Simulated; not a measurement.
# N3O6Rb, r2SCAN: a self-consistent calculation at fixed positions

Program: an electronic-structure code (development build), plane waves with its own PAW datasets. The cell is a crystal's, with a point defect. It was generated, and needn't be a real material.

## Input

Lengths are in Å, energies in eV and positions fractional. Keys for the starting density, mixing and convergence are left out.

```yaml
crystal:
  lattice:
    - [3.829285, 2.205816, 3.083028]
    - [-3.832052, 2.204342, 3.087511]
    - [-0.00266, -4.419613, 3.092026]
  atoms:
    - { symbol: "N", position: [0.031405, 0.08095, 0.463391] }
    - { symbol: "N", position: [0.466644, 0.029796, 0.078076] }
    - { symbol: "N", position: [0.077949, 0.463636, 0.028865] }
    - { symbol: O, position: [0.838338, 0.068282, 0.588443] }
    - { symbol: O, position: [0.587657, 0.837224, 0.060989] }
    - { symbol: O, position: [0.06509, 0.588666, 0.838133] }
    - { symbol: O, position: [0.236096, 0.065702, 0.574673] }
    - { symbol: O, position: [0.579658, 0.235894, 0.067484] }
    - { symbol: O, position: [0.066732, 0.577959, 0.228879] }
    - { symbol: Rb, position: [0.546421, 0.553694, 0.549968] }
kpoints:
  mp_grid: { grid: [4, 4, 4], shift: [0.5, 0.5, 0.5] }
magnetization:
  spin_polarized: false
scf:
  occupations: { method: fermi_dirac }
  lower_state_search: "off"
hamiltonian:
  pseudopotentials: { kind: paw }
  xc: r2scan
basis:
  ecutwfc: 500
```

## Result

- Free energy: -7831.4948 eV per cell, -783.1495 eV per atom (its zero depends on the PAW datasets)
- Energy extrapolated to zero smearing: -7831.3694 eV per cell
- Valence electrons: 60
- k-points at the start of the run: 32
- Spin: not polarised

Electrons near each atom are the smooth valence density's integral over a sphere (radii in Å: N 1.02, O 0.95, Rb 1.40). The spheres may overlap, only waves up to 11 Å⁻¹ are summed, and the values aren't ionic charges.

| Atom | Electrons |
|---|---|
| N 1 | 5.92 |
| N 2 | 5.93 |
| N 3 | 6.01 |
| O 4 | 5.90 |
| O 5 | 5.92 |
| O 6 | 5.93 |
| O 7 | 5.89 |
| O 8 | 5.87 |
| O 9 | 5.92 |
| Rb 10 | 7.44 |

Long-wave Fourier components of the smooth valence density, as its integral over the cell times exp(-iG·r), in electrons:

| h k l | d, Å | Re | Im |
|---|---|---|---|
| 0 0 1 | 5.394 | 1.53 | -1.39 |
| 0 1 0 | 5.392 | 1.26 | -1.41 |
| 1 0 0 | 5.388 | 1.26 | -1.53 |
| 1 -1 0 | 3.831 | -6.64 | 2.66 |
| 1 0 -1 | 3.827 | -6.15 | -2.05 |
| 0 1 -1 | 3.826 | -6.44 | 2.55 |
| 0 1 1 | 3.801 | -6.15 | 3.83 |
| 1 0 1 | 3.797 | -5.59 | 3.85 |
| 1 1 0 | 3.792 | -5.65 | 3.54 |
| 1 -1 -1 | 3.125 | -19.0 | -5.35 |
| 1 -1 1 | 3.122 | -19.4 | 5.22 |
| 1 1 -1 | 3.117 | -19.1 | 5.76 |
| 1 1 1 | 3.087 | -14.5 | 15.9 |
| 0 0 2 | 2.697 | 13.4 | -14.2 |

This state isn't known to be the ground state.
